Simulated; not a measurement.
# Pd3Tl3Ce3, r2SCAN +U: a self-consistent calculation at fixed positions

Program: an electronic-structure code (development build), plane waves with its own PAW datasets. The cell is strained, with displaced atoms. It was generated, and needn't be a real material.

## Input

Lengths are in Å, energies in eV and positions fractional. Keys for the starting density, mixing and convergence are left out.

```yaml
crystal:
  lattice:
    - [7.632921, -0.041023, -0.142765]
    - [-3.851988, 6.771943, 0.043329]
    - [-0.072165, -0.016374, 3.839532]
  atoms:
    - { symbol: Pd, position: [0.999611, 0.033493, 0.478267] }
    - { symbol: Tl, position: [0.232425, 0.003748, 0.022907] }
    - { symbol: Tl, position: [0.773266, 0.765901, 0.004582] }
    - { symbol: Tl, position: [0.993093, 0.22484, 0.01222] }
    - { symbol: Pd, position: [0.31078, 0.649628, 0.011908] }
    - { symbol: Pd, position: [0.677421, 0.326347, 0.023835] }
    - { symbol: Ce, position: [0.605232, 0.003356, 0.475597] }
    - { symbol: Ce, position: [0.428895, 0.416023, 0.486447] }
    - { symbol: Ce, position: [0.006223, 0.600103, 0.482508] }
kpoints:
  mp_grid: { grid: [3, 3, 5], shift: [0.5, 0.5, 0.5] }
magnetization:
  spin_polarized: false
scf:
  occupations: { method: fermi_dirac }
hamiltonian:
  pseudopotentials: { kind: paw }
  xc: r2scan
  hubbard:
    projectors: all-electron-ortho-atomic
    sites:
      - { species: Ce, l: f, u_eff: 3.08 }
      - { species: Pd, l: d, u_eff: 2.77 }
basis:
  ecutwfc: 500
```

## Result

- Free energy: -75099.1144 eV per cell, -8344.3460 eV per atom (its zero depends on the PAW datasets)
- Energy extrapolated to zero smearing: -75098.8927 eV per cell
- Valence electrons: 129
- k-points at the start of the run: 23
- Spin: not polarised

Electrons near each atom are the smooth valence density's integral over a sphere (radii in Å: Pd 1.40, Tl 1.40, Ce 1.40). The spheres may overlap, only waves up to 11 Å⁻¹ are summed, and the values aren't ionic charges.

| Atom | Electrons |
|---|---|
| Pd 1 | 17.91 |
| Tl 2 | 11.54 |
| Tl 3 | 11.56 |
| Tl 4 | 11.74 |
| Pd 5 | 17.46 |
| Pd 6 | 17.50 |
| Ce 7 | 9.33 |
| Ce 8 | 9.29 |
| Ce 9 | 9.33 |

Eigenvalues of the Hubbard occupation matrices (for one spin):

- Pd 1 4d: 0.91 0.93 0.95 0.95 0.97
- Pd 5 4d: 0.92 0.94 0.94 0.94 0.94
- Pd 6 4d: 0.92 0.93 0.94 0.94 0.94
- Ce 7 4f: 0.01 0.01 0.01 0.01 0.02 0.02 0.40
- Ce 8 4f: 0.01 0.01 0.01 0.01 0.02 0.02 0.42
- Ce 9 4f: 0.01 0.01 0.01 0.01 0.02 0.02 0.40

Long-wave Fourier components of the smooth valence density, as its integral over the cell times exp(-iG·r), in electrons:

| h k l | d, Å | Re | Im |
|---|---|---|---|
| 0 1 0 | 6.751 | 6.49 | -4.31 |
| 1 -1 0 | 6.673 | 5.52 | 3.30 |
| 1 0 0 | 6.611 | 10.5 | 1.35 |
| 1 -2 0 | 3.895 | 25.2 | 1.02 |
| 1 1 0 | 3.858 | 28.3 | -1.53 |
| 0 0 1 | 3.837 | 20.7 | -9.39 |
| 2 -1 0 | 3.814 | 24.6 | 6.26 |
| 0 2 0 | 3.376 | 2.82 | -8.90 |
| 1 0 -1 | 3.373 | -9.84 | -0.08 |
| 1 -1 -1 | 3.368 | -12.8 | -2.33 |
| 0 1 -1 | 3.349 | -10.9 | 2.77 |
| 2 -2 0 | 3.337 | 3.64 | 3.95 |
| 0 1 1 | 3.324 | -14.0 | -0.10 |
| 2 0 0 | 3.305 | -1.72 | -1.40 |

This state isn't known to be the ground state.
